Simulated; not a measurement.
# PdCuF2, a composed functional: a self-consistent calculation at fixed positions

Program: an electronic-structure code (development build), plane waves with its own PAW datasets. The cell is a known structure type with other elements put in, at an estimated volume. It was generated, and needn't be a real material.

## Input

Lengths are in Å, energies in eV and positions fractional. Keys for the starting density, mixing and convergence are left out.

```yaml
crystal:
  lattice:
    - [1.5241336, 2.63987526, 0.0]
    - [-1.5241336, 2.63987526, 0.0]
    - [0.0, -1.75991617, 6.3858263]
  atoms:
    - { symbol: Pd, position: [0.0, 0.0, 0.0], spin: 1.0 }
    - { symbol: Cu, position: [0.5, 0.5, 0.5], spin: 1.0 }
    - { symbol: F, position: [0.11215, 0.11215, 0.33645] }
    - { symbol: F, position: [0.88785, 0.88785, 0.66355] }
kpoints:
  mp_grid: { grid: [4, 4, 2], shift: [0, 0, 0] }
magnetization:
  spin_polarized: true
scf:
  occupations: { method: fermi_dirac, width: 0.0654 }
hamiltonian:
  pseudopotentials: { kind: paw }
  xc: { exchange: pbe, correlation: pbe, exx: { coeff: 0.067 } }
basis:
  ecutwfc: 420
```

## Result

The hybrid ran on the mesh above. Its free energy and density were then corrected to a 7×7×3 mesh, by adding the change that a PBE run showed between the two meshes.

- Free energy: -15212.4741 eV per cell, -3803.1185 eV per atom (its zero depends on the PAW datasets)
- Valence electrons: 51
- k-points at the start of the run: 14
- Spin: collinear
- Total spin moment of the cell: about 0.7 μB

Electrons near each atom are the smooth valence density's integral over a sphere (radii in Å: Pd 1.40, Cu 1.40, F 0.96). The spheres may overlap, only waves up to 11 Å⁻¹ are summed, and the values aren't ionic charges. The spin moments are the program's own, from other spheres that don't overlap.

| Atom | Electrons | Spin moment, μB |
|---|---|---|
| Pd 1 | 17.02 | 0.55 |
| Cu 2 | 18.80 | 0.37 |
| F 3 | 6.75 | 0.07 |
| F 4 | 6.75 | 0.07 |

Long-wave Fourier components of the smooth valence density, as its integral over the cell times exp(-iG·r), in electrons:

| h k l | d, Å | Re | Im |
|---|---|---|---|
| 0 0 1 | 6.386 | -8.31 | 0.00 |
| 0 0 2 | 3.193 | 22.0 | 0.00 |
| 0 1 0 | 2.615 | 4.22 | 0.00 |
| 1 1 -1 | 2.615 | 4.22 | 0.00 |
| 1 0 0 | 2.615 | 4.22 | 0.00 |
| 0 1 -1 | 2.545 | 25.0 | 0.00 |
| 1 1 0 | 2.545 | 25.0 | 0.00 |
| 1 0 -1 | 2.545 | 25.0 | 0.00 |
| 0 1 1 | 2.312 | 13.1 | 0.00 |
| 1 1 -2 | 2.312 | 13.1 | 0.00 |
| 1 0 1 | 2.312 | 13.1 | 0.00 |
| 1 1 1 | 2.174 | -11.9 | 0.00 |
| 0 1 -2 | 2.174 | -11.8 | 0.00 |
| 1 0 -2 | 2.174 | -11.8 | 0.00 |

This state isn't known to be the ground state.
